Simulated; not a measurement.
# O4S2Ho4, r2SCAN +U: a self-consistent calculation at fixed positions

Program: an electronic-structure code (development build), plane waves with its own PAW datasets. The cell is a known structure type with other elements put in, at an estimated volume. It was generated, and needn't be a real material.

## Input

Lengths are in Å, energies in eV and positions fractional. Keys for the starting density, mixing and convergence are left out.

```yaml
crystal:
  lattice:
    - [1.838435, 3.18426, 0.0]
    - [-1.838435, 3.18426, 0.0]
    - [0.0, 0.0, 13.078402]
  symmetry: { detect: false, time_reversal: true }
  atoms:
    - { symbol: O, position: [0.3333, 0.3334, 0.0661] }
    - { symbol: O, position: [0.6666, 0.6667, 0.5661] }
    - { symbol: O, position: [0.3333, 0.3334, 0.4339] }
    - { symbol: O, position: [0.6667, 0.6667, 0.9339] }
    - { symbol: S, position: [0.0, 0.0, 0.25] }
    - { symbol: S, position: [0.0, 0.0, 0.75] }
    - { symbol: Ho, position: [0.3333, 0.3334, 0.89298] }
    - { symbol: Ho, position: [0.6666, 0.6667, 0.39298] }
    - { symbol: Ho, position: [0.3333, 0.3334, 0.60702] }
    - { symbol: Ho, position: [0.6667, 0.6667, 0.10702] }
kpoints:
  mp_grid: { grid: [6, 6, 2], shift: [0.0, 0.0, 0.0] }
magnetization:
  spin_polarized: false
scf:
  occupations: { method: methfessel_paxton, width: 0.1242 }
hamiltonian:
  pseudopotentials: { kind: paw }
  xc: r2scan
  hubbard:
    projectors: all-electron-ortho-atomic
    sites: [{ species: Ho, l: f, u_eff: 6.72 }]
basis:
  ecutwfc: 500
```

## Result

- Free energy: -49414.1967 eV per cell, -4941.4197 eV per atom (its zero depends on the PAW datasets)
- Energy extrapolated to zero smearing: -49414.1967 eV per cell
- Valence electrons: 120
- k-points at the start of the run: 40
- Spin: not polarised

Electrons near each atom are the smooth valence density's integral over a sphere (radii in Å: O 0.95, S 1.32, Ho 1.40). The spheres may overlap, only waves up to 11 Å⁻¹ are summed, and the values aren't ionic charges.

| Atom | Electrons |
|---|---|
| O 1 | 5.83 |
| O 2 | 5.83 |
| O 3 | 5.83 |
| O 4 | 5.83 |
| S 5 | 5.52 |
| S 6 | 5.52 |
| Ho 7 | 19.03 |
| Ho 8 | 19.03 |
| Ho 9 | 19.03 |
| Ho 10 | 19.03 |

Eigenvalues of the Hubbard occupation matrices (for one spin):

- Ho 7 4f: 0.01 0.03 1.00 1.00 1.00 1.00 1.00
- Ho 8 4f: 0.01 0.03 1.00 1.00 1.00 1.00 1.00
- Ho 9 4f: 0.01 0.03 1.00 1.00 1.00 1.00 1.00
- Ho 10 4f: 0.01 0.03 1.00 1.00 1.00 1.00 1.00

Long-wave Fourier components of the smooth valence density, as the integral over the cell of the density times exp(-iG·r), in electrons:

| h k l | d, Å | Re | Im |
|---|---|---|---|
| 0 0 2 | 6.539 | 21.7 | 0.00 |
| 0 0 4 | 3.270 | -46.6 | 0.00 |
| 0 1 0 | 3.184 | -31.7 | 0.00 |
| 1 0 0 | 3.184 | -31.7 | -0.01 |
| 1 1 0 | 3.184 | -31.6 | -0.01 |
| 0 1 1 | 3.094 | 23.0 | -0.02 |
| 0 1 -1 | 3.094 | -23.0 | 0.00 |
| 1 0 1 | 3.094 | 23.1 | 0.01 |
| 1 0 -1 | 3.094 | -23.0 | 0.00 |
| 1 1 1 | 3.094 | -23.0 | 0.00 |
| 1 1 -1 | 3.094 | 23.0 | -0.01 |
| 0 1 2 | 2.863 | -16.9 | 0.00 |
| 0 1 -2 | 2.863 | -16.9 | 0.02 |
| 1 0 2 | 2.863 | -16.9 | -0.01 |

This state isn't known to be the ground state. Spin polarisation was switched off, and a magnetic state may lie much lower.
